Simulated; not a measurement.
# Sb2BaTe4, r2SCAN: a self-consistent calculation at fixed positions

Program: an electronic-structure code (development build), plane waves with its own PAW datasets. The cell is a known structure type with other elements put in, at an estimated volume. It was generated, and needn't be a real material.

## Input

Lengths are in Å, energies in eV and positions fractional. Keys for the starting density, mixing and convergence are left out.

```yaml
crystal:
  lattice:
    - [0.0, 6.397852, 0.0]
    - [6.397852, 0.0, 0.0]
    - [3.198926, 3.198926, -6.396818]
  atoms:
    - { symbol: Sb, position: [0.75, 0.25, 0.5] }
    - { symbol: Ba, position: [0.0, 0.0, 0.0] }
    - { symbol: Te, position: [0.365, 0.405, 0.73] }
    - { symbol: Te, position: [0.595, 0.095, 0.27] }
    - { symbol: Te, position: [0.905, 0.865, 0.73] }
    - { symbol: Te, position: [0.135, 0.635, 0.27] }
    - { symbol: Sb, position: [0.5, 0.5, 0.0] }
kpoints:
  mp_grid: { grid: [3, 3, 3], shift: [0.0, 0.0, 0.0] }
magnetization:
  spin_polarized: false
scf:
  occupations: { method: fermi_dirac, width: 0.0141 }
  lower_state_search: "off"
hamiltonian:
  pseudopotentials: { kind: paw }
  xc: r2scan
basis:
  ecutwfc: 500
```

## Result

- Free energy: -46941.3087 eV per cell, -6705.9012 eV per atom (its zero depends on the PAW datasets)
- Energy extrapolated to zero smearing: -46941.3087 eV per cell
- Valence electrons: 104
- k-points at the start of the run: 6
- Spin: not polarised

Electrons near each atom are the smooth valence density's integral over a sphere (radii in Å: Sb 1.40, Ba 1.40, Te 1.40). The spheres may overlap, only waves up to 11 Å⁻¹ are summed, and the values aren't ionic charges.

| Atom | Electrons |
|---|---|
| Sb 1 | 13.00 |
| Ba 2 | 7.68 |
| Te 3 | 14.22 |
| Te 4 | 14.22 |
| Te 5 | 14.22 |
| Te 6 | 14.22 |
| Sb 7 | 13.01 |

Long-wave Fourier components of the smooth valence density, as its integral over the cell times exp(-iG·r), in electrons:

| h k l | d, Å | Re | Im |
|---|---|---|---|
| 0 0 1 | 6.397 | 0.52 | 0.00 |
| 0 1 0 | 5.722 | -5.37 | -7.37 |
| 0 1 1 | 5.722 | -5.37 | 7.37 |
| 1 0 0 | 5.722 | -5.37 | 7.37 |
| 1 0 1 | 5.722 | -5.37 | -7.37 |
| 1 1 1 | 4.524 | 5.20 | 0.00 |
| 1 -1 0 | 4.524 | 5.20 | 0.00 |
| 1 1 0 | 3.694 | 25.3 | 43.3 |
| 1 1 2 | 3.694 | 25.3 | -43.3 |
| 1 -1 1 | 3.694 | 25.3 | 43.3 |
| 1 -1 -1 | 3.694 | 25.3 | -43.3 |
| 0 1 2 | 3.549 | -5.37 | -12.9 |
| 0 1 -1 | 3.549 | -5.37 | 12.9 |
| 1 0 2 | 3.549 | -5.37 | 12.9 |

This state isn't known to be the ground state.
